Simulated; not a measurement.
# Ba2CuHO6, PBE: a self-consistent calculation at fixed positions

Program: an electronic-structure code (development build), plane waves with its own PAW datasets. The cell is a known structure type with other elements put in, at an estimated volume. It was generated, and needn't be a real material.

## Input

Lengths are in Å, energies in eV and positions fractional. Keys for the starting density, mixing and convergence are left out.

```yaml
crystal:
  lattice:
    - [0.0, 5.475024, 0.0]
    - [5.475024, 0.0, 0.0]
    - [2.737512, 2.737512, -4.248944]
  atoms:
    - { symbol: Ba, position: [0.75, 0.25, 0.5] }
    - { symbol: Ba, position: [0.25, 0.75, 0.5] }
    - { symbol: Cu, position: [0.0, 0.0, 0.0] }
    - { symbol: H, position: [0.5, 0.5, 0.0] }
    - { symbol: O, position: [0.238, 0.272, 0.0] }
    - { symbol: O, position: [0.272, 0.762, 0.0] }
    - { symbol: O, position: [0.762, 0.728, 0.0] }
    - { symbol: O, position: [0.728, 0.238, 0.0] }
    - { symbol: O, position: [0.28, 0.28, 0.44] }
    - { symbol: O, position: [0.72, 0.72, 0.56] }
kpoints:
  mp_grid: { grid: [4, 4, 4], shift: [0.0, 0.0, 0.0] }
magnetization:
  spin_polarized: false
scf:
  occupations: { method: fermi_dirac }
  lower_state_search: "off"
hamiltonian:
  pseudopotentials: { kind: paw }
  xc: pbe
basis:
  ecutwfc: 420
```

## Result

- Free energy: -21937.1044 eV per cell, -2193.7104 eV per atom (its zero depends on the PAW datasets)
- Energy extrapolated to zero smearing: -21936.8839 eV per cell
- Valence electrons: 76
- k-points at the start of the run: 14
- Spin: not polarised

Electrons near each atom are the smooth valence density's integral over a sphere (radii in Å: Ba 1.40, Cu 1.40, H 0.66, O 0.95). The spheres may overlap, only waves up to 11 Å⁻¹ are summed, and the values aren't ionic charges.

| Atom | Electrons |
|---|---|
| Ba 1 | 7.43 |
| Ba 2 | 7.43 |
| Cu 3 | 18.88 |
| H 4 | 0.32 |
| O 5 | 5.42 |
| O 6 | 5.42 |
| O 7 | 5.42 |
| O 8 | 5.42 |
| O 9 | 5.40 |
| O 10 | 5.40 |

Long-wave Fourier components of the smooth valence density, as its integral over the cell times exp(-iG·r), in electrons:

| h k l | d, Å | Re | Im |
|---|---|---|---|
| 0 1 0 | 4.603 | 13.2 | 0.00 |
| 0 1 1 | 4.603 | 13.2 | 0.00 |
| 1 0 0 | 4.603 | 13.2 | 0.00 |
| 1 0 1 | 4.603 | 13.2 | 0.00 |
| 0 0 1 | 4.249 | 16.7 | 0.00 |
| 1 1 1 | 3.871 | 16.0 | 0.00 |
| 1 -1 0 | 3.871 | 16.0 | 0.00 |
| 1 1 0 | 2.862 | 12.6 | 0.00 |
| 1 1 2 | 2.862 | 12.6 | 0.00 |
| 1 -1 1 | 2.862 | 12.6 | 0.00 |
| 1 -1 -1 | 2.862 | 12.6 | 0.00 |
| 0 2 1 | 2.737 | 12.0 | 0.00 |
| 2 0 1 | 2.737 | 12.0 | 0.00 |
| 0 1 2 | 2.516 | 16.5 | 0.00 |

This state isn't known to be the ground state.
